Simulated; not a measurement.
# Bi4S2O10, a composed functional: a self-consistent calculation at fixed positions

Program: an electronic-structure code (development build), plane waves with its own PAW datasets. The cell is a known structure type with other elements put in, then strained and with its atoms displaced. It was generated, and needn't be a real material.

## Input

Lengths are in Å, energies in eV and positions fractional. Keys for the starting density, mixing and convergence are left out.

```yaml
crystal:
  lattice:
    - [0.02959, 5.766074, 0.082818]
    - [7.199171, -2.847286, 0.159582]
    - [3.057722, -0.076458, -5.956126]
  atoms:
    - { symbol: Bi, position: [0.152799, 0.284004, 0.909519] }
    - { symbol: Bi, position: [0.849667, 0.705185, 0.105791] }
    - { symbol: Bi, position: [0.52835, 0.049305, 0.734456] }
    - { symbol: Bi, position: [0.463143, 0.943732, 0.282268] }
    - { symbol: S, position: [0.835623, 0.660061, 0.653148] }
    - { symbol: S, position: [0.174615, 0.340945, 0.344226] }
    - { symbol: O, position: [0.122009, 0.208759, 0.581807] }
    - { symbol: O, position: [0.878465, 0.779722, 0.422471] }
    - { symbol: O, position: [0.077896, 0.709007, 0.748659] }
    - { symbol: O, position: [0.366225, 0.289479, 0.251325] }
    - { symbol: O, position: [0.955341, 0.301537, 0.25341] }
    - { symbol: O, position: [0.648748, 0.715492, 0.74865] }
    - { symbol: O, position: [0.712748, 0.438813, 0.728208] }
    - { symbol: O, position: [0.277881, 0.578175, 0.280368] }
    - { symbol: O, position: [0.238104, 0.989386, 0.003919] }
    - { symbol: O, position: [0.750704, 0.000738, 0.998229] }
kpoints:
  mp_grid: { grid: [4, 3, 3], shift: [0.0, 0.5, 0.0] }
magnetization:
  spin_polarized: false
scf:
  occupations: { method: fermi_dirac, width: 0.0736 }
  lower_state_search: "off"
hamiltonian:
  pseudopotentials: { kind: paw }
  xc: { exchange: r2scan, correlation: pbe }
basis:
  ecutwfc: 500
```

## Result

- Free energy: -57123.4955 eV per cell, -3570.2185 eV per atom (its zero depends on the PAW datasets)
- Energy extrapolated to zero smearing: -57123.4250 eV per cell
- Valence electrons: 132
- k-points at the start of the run: 19
- Spin: not polarised

Electrons near each atom are the smooth valence density's integral over a sphere (radii in Å: Bi 1.40, S 1.32, O 0.95). The spheres may overlap, only waves up to 11 Å⁻¹ are summed, and the values aren't ionic charges.

| Atom | Electrons |
|---|---|
| Bi 1 | 12.51 |
| Bi 2 | 12.49 |
| Bi 3 | 12.69 |
| Bi 4 | 12.64 |
| S 5 | 10.28 |
| S 6 | 10.18 |
| O 7 | 6.01 |
| O 8 | 6.10 |
| O 9 | 5.91 |
| O 10 | 5.90 |
| O 11 | 6.13 |
| O 12 | 5.90 |
| O 13 | 5.99 |
| O 14 | 5.83 |
| O 15 | 5.68 |
| O 16 | 5.68 |

Long-wave Fourier components of the smooth valence density, as its integral over the cell times exp(-iG·r), in electrons:

| h k l | d, Å | Re | Im |
|---|---|---|---|
| 0 1 0 | 6.508 | 10.3 | 1.47 |
| 0 0 1 | 6.037 | 10.4 | -0.64 |
| 0 1 1 | 5.867 | 8.59 | 0.14 |
| 1 0 0 | 5.314 | 3.87 | -1.66 |
| 1 -1 0 | 5.228 | 5.45 | -1.20 |
| 1 -1 -1 | 4.413 | -4.26 | -0.17 |
| 1 0 1 | 4.322 | -5.56 | -0.89 |
| 1 0 -1 | 3.723 | 14.3 | 0.94 |
| 0 1 -1 | 3.700 | 3.01 | -2.18 |
| 1 -1 1 | 3.611 | 12.8 | 0.17 |
| 1 1 1 | 3.590 | 0.57 | 0.92 |
| 1 -2 -1 | 3.586 | 1.68 | 0.41 |
| 0 2 1 | 3.583 | 17.6 | 1.27 |
| 1 1 0 | 3.504 | -41.3 | -1.00 |

This state isn't known to be the ground state.
